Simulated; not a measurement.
# Eu4Ag4, a composed functional: a self-consistent calculation at fixed positions

Program: an electronic-structure code (development build), plane waves with its own PAW datasets. The cell is a slab in vacuum. It was generated, and needn't be a real material.

## Input

Lengths are in Å, energies in eV and positions fractional. Keys for the starting density, mixing and convergence are left out.

```yaml
crystal:
  lattice:
    - [4.690896, 0.0, 0.0]
    - [0.159803, 6.162434, 0.0]
    - [0.0, 0.0, 24.08450247]
  atoms:
    - { symbol: Eu, position: [0.306615, 0.120681, 0.59419925] }
    - { symbol: Eu, position: [0.814024, 0.630887, 0.64707596] }
    - { symbol: Eu, position: [0.282139, 0.425765, 0.41917617] }
    - { symbol: Eu, position: [0.746443, 0.877232, 0.47638385] }
    - { symbol: Ag, position: [0.310029, 0.598306, 0.55107731] }
    - { symbol: Ag, position: [0.724634, 0.100076, 0.35292404] }
    - { symbol: Ag, position: [0.238885, 0.896787, 0.38555834] }
    - { symbol: Ag, position: [0.802438, 0.342945, 0.51662826] }
kpoints:
  mp_grid: { grid: [4, 3, 1], shift: [0.0, 0.0, 0.0] }
magnetization:
  spin_polarized: false
scf:
  occupations: { method: fermi_dirac }
  lower_state_search: "off"
hamiltonian:
  pseudopotentials: { kind: paw }
  xc: { exchange: { rpw86: 0.1, slater: 0.9 }, correlation: pbe }
efield:
  axis: 3
  dipole_correction: true
  amplitude: -0.039
basis:
  ecutwfc: 420
```

## Result

- Free energy: -63788.8495 eV per cell, -7973.6062 eV per atom (its zero depends on the PAW datasets)
- Energy extrapolated to zero smearing: -63786.9493 eV per cell
- Valence electrons: 144
- k-points at the start of the run: 7
- Spin: not polarised

Electrons near each atom are the smooth valence density's integral over a sphere (radii in Å: Eu 1.40, Ag 1.40). The spheres may overlap, only waves up to 11 Å⁻¹ are summed, and the values aren't ionic charges.

| Atom | Electrons |
|---|---|
| Eu 1 | 14.64 |
| Eu 2 | 14.64 |
| Eu 3 | 14.62 |
| Eu 4 | 14.64 |
| Ag 5 | 18.01 |
| Ag 6 | 17.95 |
| Ag 7 | 18.03 |
| Ag 8 | 18.01 |

Long-wave Fourier components of the smooth valence density, as its integral over the cell times exp(-iG·r), in electrons:

| h k l | d, Å | Re | Im |
|---|---|---|---|
| 0 0 1 | 24.084 | -118 | -7.46 |
| 0 0 2 | 12.042 | 56.1 | 9.06 |
| 0 0 3 | 8.028 | 2.03 | -2.40 |
| 0 1 0 | 6.162 | 2.34 | 0.08 |
| 0 0 4 | 6.021 | -27.3 | -9.54 |
| 0 1 1 | 5.970 | -5.00 | -21.9 |
| 0 1 -1 | 5.970 | 9.44 | 23.2 |
| 0 1 2 | 5.486 | -6.82 | 26.2 |
| 0 1 -2 | 5.486 | -18.2 | -30.6 |
| 0 1 3 | 4.888 | 25.3 | -12.1 |
| 0 1 -3 | 4.888 | 16.4 | 18.5 |
| 0 0 5 | 4.817 | 18.0 | 20.1 |
| 1 0 0 | 4.689 | -4.48 | 0.10 |
| 1 0 1 | 4.603 | 2.68 | 5.40 |

This state isn't known to be the ground state.
